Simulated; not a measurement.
# Rh4O8Mg2, PBE: a self-consistent calculation at fixed positions

Program: an electronic-structure code (development build), plane waves with its own PAW datasets. The cell is strained, with displaced atoms. It was generated, and needn't be a real material.

## Input

Lengths are in Å, energies in eV and positions fractional. Keys for the starting density, mixing and convergence are left out.

```yaml
crystal:
  lattice:
    - [-0.178076, 4.45113, 4.404662]
    - [4.157115, 0.026927, 4.199659]
    - [4.141417, 4.230429, 0.042625]
  atoms:
    - { symbol: Rh, position: [0.632849, 0.627007, 0.619701] }
    - { symbol: Rh, position: [0.12179, 0.627222, 0.623533] }
    - { symbol: Rh, position: [0.632486, 0.631187, 0.11125] }
    - { symbol: Rh, position: [0.624205, 0.132871, 0.616914] }
    - { symbol: O, position: [0.37505, 0.396764, 0.370358] }
    - { symbol: O, position: [0.400252, 0.858062, 0.867742] }
    - { symbol: O, position: [0.374771, 0.389873, 0.855358] }
    - { symbol: O, position: [0.879848, 0.405052, 0.852743] }
    - { symbol: O, position: [0.86658, 0.371203, 0.373374] }
    - { symbol: O, position: [0.88442, 0.850764, 0.874847] }
    - { symbol: O, position: [0.375581, 0.854166, 0.386688] }
    - { symbol: O, position: [0.873824, 0.867191, 0.395394] }
    - { symbol: Mg, position: [0.992733, 0.003309, 0.001266] }
    - { symbol: Mg, position: [0.262289, 0.249767, 0.255221] }
kpoints:
  mp_grid: { grid: [4, 4, 4], shift: [0.0, 0.5, 0.0] }
magnetization:
  spin_polarized: false
scf:
  occupations: { method: fermi_dirac }
  lower_state_search: "off"
hamiltonian:
  pseudopotentials: { kind: paw }
  xc: pbe
basis:
  ecutwfc: 420
```

## Result

- Free energy: -33995.4623 eV per cell, -2428.2473 eV per atom (its zero depends on the PAW datasets)
- Energy extrapolated to zero smearing: -33995.4520 eV per cell
- Valence electrons: 136
- k-points at the start of the run: 32
- Spin: not polarised

Electrons near each atom are the smooth valence density's integral over a sphere (radii in Å: Rh 1.40, O 0.95, Mg 1.40). The spheres may overlap, only waves up to 11 Å⁻¹ are summed, and the values aren't ionic charges.

| Atom | Electrons |
|---|---|
| Rh 1 | 16.49 |
| Rh 2 | 16.66 |
| Rh 3 | 16.53 |
| Rh 4 | 16.38 |
| O 5 | 5.70 |
| O 6 | 5.66 |
| O 7 | 5.67 |
| O 8 | 5.72 |
| O 9 | 5.64 |
| O 10 | 5.71 |
| O 11 | 5.68 |
| O 12 | 5.71 |
| Mg 13 | 9.86 |
| Mg 14 | 10.05 |

Long-wave Fourier components of the smooth valence density, as its integral over the cell times exp(-iG·r), in electrons:

| h k l | d, Å | Re | Im |
|---|---|---|---|
| 1 0 0 | 5.176 | -11.6 | 13.6 |
| 1 1 1 | 4.896 | -12.0 | -13.7 |
| 0 1 0 | 4.858 | -14.3 | 14.5 |
| 0 0 1 | 4.836 | -13.5 | 12.9 |
| 1 0 1 | 4.319 | -0.61 | 1.23 |
| 1 1 0 | 4.273 | -1.37 | 0.97 |
| 0 1 1 | 4.233 | -1.86 | -0.10 |
| 2 1 1 | 3.127 | 14.4 | -0.76 |
| 1 -1 0 | 3.091 | 14.5 | -0.69 |
| 1 0 -1 | 3.063 | 14.5 | -0.20 |
| 1 1 2 | 2.959 | 14.2 | -0.12 |
| 0 1 -1 | 2.956 | 14.5 | 2.76 |
| 1 2 1 | 2.954 | 14.4 | 0.64 |
| 2 0 1 | 2.681 | 21.8 | 21.5 |

This state isn't known to be the ground state.
